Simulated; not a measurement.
# GdPbAu, PBE: a self-consistent calculation at fixed positions

Program: an electronic-structure code (development build), plane waves with its own PAW datasets. The cell matches entry 1510160 of the Crystallography Open Database, at 1.039 times its volume per atom.

## Input

Lengths are in Å, energies in eV and positions fractional. Keys for the starting density, mixing and convergence are left out.

```yaml
crystal:
  lattice:
    - [0.0, 3.430817, 3.430817]
    - [3.430817, 0.0, 3.430817]
    - [3.430817, 3.430817, 0.0]
  atoms:
    - { symbol: Gd, position: [0.5, 0.5, 0.5] }
    - { symbol: Pb, position: [0.0, 0.0, 0.0] }
    - { symbol: Au, position: [0.25, 0.25, 0.25] }
kpoints:
  mp_grid: { grid: [5, 5, 5], shift: [0.0, 0.0, 0.0] }
magnetization:
  spin_polarized: false
scf:
  occupations: { method: fermi_dirac }
  lower_state_search: "off"
hamiltonian:
  pseudopotentials: { kind: paw }
  xc: pbe
basis:
  ecutwfc: 420
```

## Result

- Free energy: -34382.8528 eV per cell, -11460.9509 eV per atom (its zero depends on the PAW datasets)
- Energy extrapolated to zero smearing: -34382.4167 eV per cell
- Valence electrons: 51
- k-points at the start of the run: 10
- Spin: not polarised

Electrons near each atom are the smooth valence density's integral over a sphere (radii in Å: Gd 1.40, Pb 1.40, Au 1.40). The spheres may overlap, only waves up to 11 Å⁻¹ are summed, and the values aren't ionic charges.

| Atom | Electrons |
|---|---|
| Gd 1 | 15.85 |
| Pb 2 | 12.11 |
| Au 3 | 17.96 |

Long-wave Fourier components of the smooth valence density, as the integral over the cell of the density times exp(-iG·r), in electrons:

| h k l | d, Å | Re | Im |
|---|---|---|---|
| 0 0 1 | 3.962 | -3.26 | -14.3 |
| 0 1 0 | 3.962 | -3.26 | -14.3 |
| 1 0 0 | 3.962 | -3.26 | -14.3 |
| 1 1 1 | 3.962 | -3.26 | 14.3 |
| 0 1 1 | 3.431 | 7.15 | 0.00 |
| 1 0 1 | 3.431 | 7.15 | 0.00 |
| 1 1 0 | 3.431 | 7.15 | 0.00 |
| 0 1 -1 | 2.426 | 23.6 | 0.00 |
| 1 0 -1 | 2.426 | 23.6 | 0.00 |
| 1 1 2 | 2.426 | 23.6 | 0.00 |
| 1 2 1 | 2.426 | 23.6 | 0.00 |
| 1 -1 0 | 2.426 | 23.6 | 0.00 |
| 2 1 1 | 2.426 | 23.6 | 0.00 |
| 1 1 -1 | 2.069 | -2.51 | -7.34 |

This state isn't known to be the ground state. Spin polarisation was switched off, and a magnetic state may lie much lower.
